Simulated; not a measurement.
# Sn2As2Na2Y2Sb2Pt2, a composed functional: a self-consistent calculation at fixed positions

Program: an electronic-structure code (development build), plane waves with its own PAW datasets. The cell is a stack of two films. It was generated, and needn't be a real material.

## Input

Lengths are in Å, energies in eV and positions fractional. Keys for the starting density, mixing and convergence are left out.

```yaml
crystal:
  lattice:
    - [4.296544, -0.116208, -0.008371]
    - [2.047632, 3.593757, 0.010695]
    - [-0.038333, 0.078685, 19.285354]
  atoms:
    - { symbol: Sn, position: [0.983877, 0.247887, 0.3133] }
    - { symbol: Sn, position: [0.004226, 0.244393, 0.055131] }
    - { symbol: As, position: [0.329708, 0.564787, 0.375111] }
    - { symbol: As, position: [0.664804, 0.899232, 0.114619] }
    - { symbol: Na, position: [0.677012, 0.899977, 0.46265] }
    - { symbol: Na, position: [0.311354, 0.579592, 0.202686] }
    - { symbol: "Y", position: [0.771092, 0.239625, 0.697839] }
    - { symbol: "Y", position: [0.098133, 0.586417, 0.916413] }
    - { symbol: Sb, position: [0.08573, 0.592453, 0.589277] }
    - { symbol: Sb, position: [0.429617, 0.909181, 0.808572] }
    - { symbol: Pt, position: [0.437218, 0.902065, 0.645509] }
    - { symbol: Pt, position: [0.763928, 0.241702, 0.860548] }
kpoints:
  mp_grid: { grid: [5, 5, 1], shift: [0.5, 0.0, 0.0] }
magnetization:
  spin_polarized: false
scf:
  occupations: { method: gaussian, width: 0.0591 }
  lower_state_search: "off"
hamiltonian:
  pseudopotentials: { kind: paw }
  xc: { exchange: { slater: 0.26, rpw86: 0.74 }, correlation: vwn5 }
basis:
  ecutwfc: 420
```

## Result

- Free energy: -70876.7271 eV per cell, -5906.3939 eV per atom (its zero depends on the PAW datasets)
- Energy extrapolated to zero smearing: -70876.7196 eV per cell
- Valence electrons: 164
- k-points at the start of the run: 13
- Spin: not polarised

Electrons near each atom are the smooth valence density's integral over a sphere (radii in Å: Sn 1.40, As 1.40, Na 1.40, Y 1.40, Sb 1.40, Pt 1.40). The spheres may overlap, only waves up to 11 Å⁻¹ are summed, and the values aren't ionic charges.

| Atom | Electrons |
|---|---|
| Sn 1 | 12.27 |
| Sn 2 | 12.31 |
| As 3 | 14.13 |
| As 4 | 14.13 |
| Na 5 | 8.28 |
| Na 6 | 8.28 |
| Y 7 | 9.19 |
| Y 8 | 9.13 |
| Sb 9 | 13.31 |
| Sb 10 | 13.40 |
| Pt 11 | 17.33 |
| Pt 12 | 17.38 |

Long-wave Fourier components of the smooth valence density, as its integral over the cell times exp(-iG·r), in electrons:

| h k l | d, Å | Re | Im |
|---|---|---|---|
| 0 0 1 | 19.285 | 1.38 | 16.7 |
| 0 0 2 | 9.642 | -11.4 | -0.21 |
| 0 0 3 | 6.428 | 4.87 | -1.68 |
| 0 0 4 | 4.821 | -50.5 | -16.3 |
| 0 0 5 | 3.857 | -3.13 | -21.8 |
| 1 0 0 | 3.791 | -3.00 | 1.17 |
| 1 0 -1 | 3.725 | 16.4 | 24.8 |
| 1 0 1 | 3.714 | 0.66 | 4.51 |
| 0 1 0 | 3.648 | 4.74 | 2.52 |
| 1 1 0 | 3.614 | -1.27 | -4.86 |
| 0 1 1 | 3.589 | 6.80 | -1.42 |
| 0 1 -1 | 3.579 | 6.61 | -32.4 |
| 1 1 1 | 3.553 | 13.5 | -10.8 |
| 1 1 -1 | 3.551 | -7.53 | -5.72 |

This state isn't known to be the ground state.
